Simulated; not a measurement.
# Ir2O4, PBEsol +U with spin-orbit coupling: a self-consistent calculation at fixed positions

Program: an electronic-structure code (development build), plane waves with its own PAW datasets. The cell is a known structure type with other elements put in, at an estimated volume. It was generated, and needn't be a real material.

## Input

Lengths are in Å, energies in eV and positions fractional. Keys for the starting density, mixing and convergence are left out.

```yaml
crystal:
  lattice:
    - [4.62237077, 0.0, 0.0]
    - [0.0, 4.62237077, 0.0]
    - [0.0, 0.0, 3.03852318]
  atoms:
    - { symbol: Ir, position: [0.0, 0.0, 0.0] }
    - { symbol: Ir, position: [0.5, 0.5, 0.5] }
    - { symbol: O, position: [0.304, 0.304, 0.0] }
    - { symbol: O, position: [0.696, 0.696, 0.0] }
    - { symbol: O, position: [0.804, 0.196, 0.5] }
    - { symbol: O, position: [0.196, 0.804, 0.5] }
kpoints:
  mp_grid: { grid: [4, 4, 6], shift: [0.5, 0.5, 0.5] }
magnetization:
  noncollinear: true
  spin_orbit: true
scf:
  occupations: { method: gaussian, width: 0.0836 }
hamiltonian:
  pseudopotentials: { kind: paw_fr }
  xc: pbesol
  hubbard:
    projectors: all-electron-ortho-atomic
    sites: [{ species: Ir, l: d, u: 4.31, j: 0.68 }]
basis:
  ecutwfc: 420
```

## Result

- Free energy: -25893.6777 eV per cell, -4315.6130 eV per atom (its zero depends on the PAW datasets)
- Energy extrapolated to zero smearing: -25893.6715 eV per cell
- Valence electrons: 58
- k-points at the start of the run: 9
- Spin: spinor wavefunctions, with every site's spin moment under 0.01 μB

Electrons near each atom are the smooth valence density's integral over a sphere (radii in Å: Ir 1.40, O 0.95). The spheres may overlap, only waves up to 11 Å⁻¹ are summed, and the values aren't ionic charges.

| Atom | Electrons |
|---|---|
| Ir 1 | 16.58 |
| Ir 2 | 16.58 |
| O 3 | 5.75 |
| O 4 | 5.75 |
| O 5 | 5.75 |
| O 6 | 5.75 |

Eigenvalues of the Hubbard occupation matrices (spin and orbital together):

- Ir 1 5d: 0.40 0.40 0.42 0.42 0.79 0.79 0.95 0.95 0.98 0.98
- Ir 2 5d: 0.40 0.40 0.42 0.42 0.79 0.79 0.95 0.95 0.98 0.98

Long-wave Fourier components of the smooth valence density, as its integral over the cell times exp(-iG·r), in electrons:

| h k l | d, Å | Re | Im |
|---|---|---|---|
| 1 1 0 | 3.268 | 23.0 | 0.00 |
| 1 -1 0 | 3.268 | 23.0 | 0.00 |
| 0 1 1 | 2.539 | 11.2 | 0.00 |
| 0 1 -1 | 2.539 | 11.2 | 0.00 |
| 1 0 1 | 2.539 | 11.2 | 0.00 |
| 1 0 -1 | 2.539 | 11.2 | 0.00 |
| 0 2 0 | 2.311 | 3.51 | 0.00 |
| 2 0 0 | 2.311 | 3.51 | 0.00 |
| 1 1 1 | 2.225 | -12.0 | 0.00 |
| 1 1 -1 | 2.225 | -12.0 | 0.00 |
| 1 -1 1 | 2.225 | 12.0 | 0.00 |
| 1 -1 -1 | 2.225 | 12.0 | 0.00 |
| 1 2 0 | 2.067 | 7.40 | 0.00 |
| 1 -2 0 | 2.067 | -7.40 | 0.00 |

A later search on this cell and these settings reached a state 11 meV per atom lower, so the state above isn't the ground state.
